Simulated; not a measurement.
# Ga4BaLi, ωPBEh: a self-consistent calculation at fixed positions

Program: an electronic-structure code (development build), plane waves with its own PAW datasets. The cell is a known structure type with other elements put in, then strained and with its atoms displaced. It was generated, and needn't be a real material.

## Input

Lengths are in Å, energies in eV and positions fractional. Keys for the starting density, mixing and convergence are left out.

```yaml
crystal:
  lattice:
    - [4.321324, 0.132112, -0.164844]
    - [-2.04625, 3.649528, 0.163352]
    - [-0.262404, 0.148755, 6.91503]
  atoms:
    - { symbol: Ga, position: [0.643917, 0.338046, 0.202247] }
    - { symbol: Ga, position: [0.660162, 0.329848, 0.784789] }
    - { symbol: Ga, position: [0.336878, 0.712804, 0.308581] }
    - { symbol: Ga, position: [0.32693, 0.663498, 0.677013] }
    - { symbol: Ba, position: [0.987125, 0.981529, 0.996945] }
    - { symbol: Li, position: [0.995592, 0.983917, 0.496188] }
kpoints:
  mp_grid: { grid: [3, 3, 2], shift: [0, 0, 0] }
magnetization:
  spin_polarized: false
scf:
  occupations: { method: fermi_dirac }
hamiltonian:
  pseudopotentials: { kind: paw }
  xc: wpbeh
basis:
  ecutwfc: 420
```

## Result

The hybrid ran on the mesh above. Its free energy and density were then corrected to a 5×5×3 mesh, by adding the change that a PBE run showed between the two meshes.

- Free energy: -21288.9398 eV per cell, -3548.1566 eV per atom (its zero depends on the PAW datasets)
- Valence electrons: 65
- k-points at the start of the run: 10
- Spin: not polarised

Electrons near each atom are the smooth valence density's integral over a sphere (radii in Å: Ga 1.40, Ba 1.40, Li 1.40). The spheres may overlap, only waves up to 11 Å⁻¹ are summed, and the values aren't ionic charges.

| Atom | Electrons |
|---|---|
| Ga 1 | 12.25 |
| Ga 2 | 12.25 |
| Ga 3 | 12.23 |
| Ga 4 | 12.21 |
| Ba 5 | 7.67 |
| Li 6 | 2.74 |

Long-wave Fourier components of the smooth valence density, as its integral over the cell times exp(-iG·r), in electrons:

| h k l | d, Å | Re | Im |
|---|---|---|---|
| 0 0 1 | 6.894 | 1.87 | -0.09 |
| 1 0 0 | 3.831 | -14.8 | -0.69 |
| 0 1 0 | 3.707 | -10.9 | 1.82 |
| 1 -1 0 | 3.624 | -13.9 | -2.87 |
| 0 0 2 | 3.447 | -23.8 | -2.32 |
| 1 0 -1 | 3.415 | 3.94 | 9.85 |
| 1 -1 -1 | 3.332 | 6.33 | -11.2 |
| 0 1 1 | 3.331 | 4.40 | -13.1 |
| 1 0 1 | 3.286 | 2.19 | 12.3 |
| 0 1 -1 | 3.203 | 0.65 | -8.84 |
| 1 -1 1 | 3.097 | 2.86 | -9.63 |
| 1 0 -2 | 2.622 | 18.6 | -3.14 |
| 1 -1 -2 | 2.616 | 16.9 | 4.64 |
| 0 1 2 | 2.586 | 14.7 | 5.60 |

This state isn't known to be the ground state.
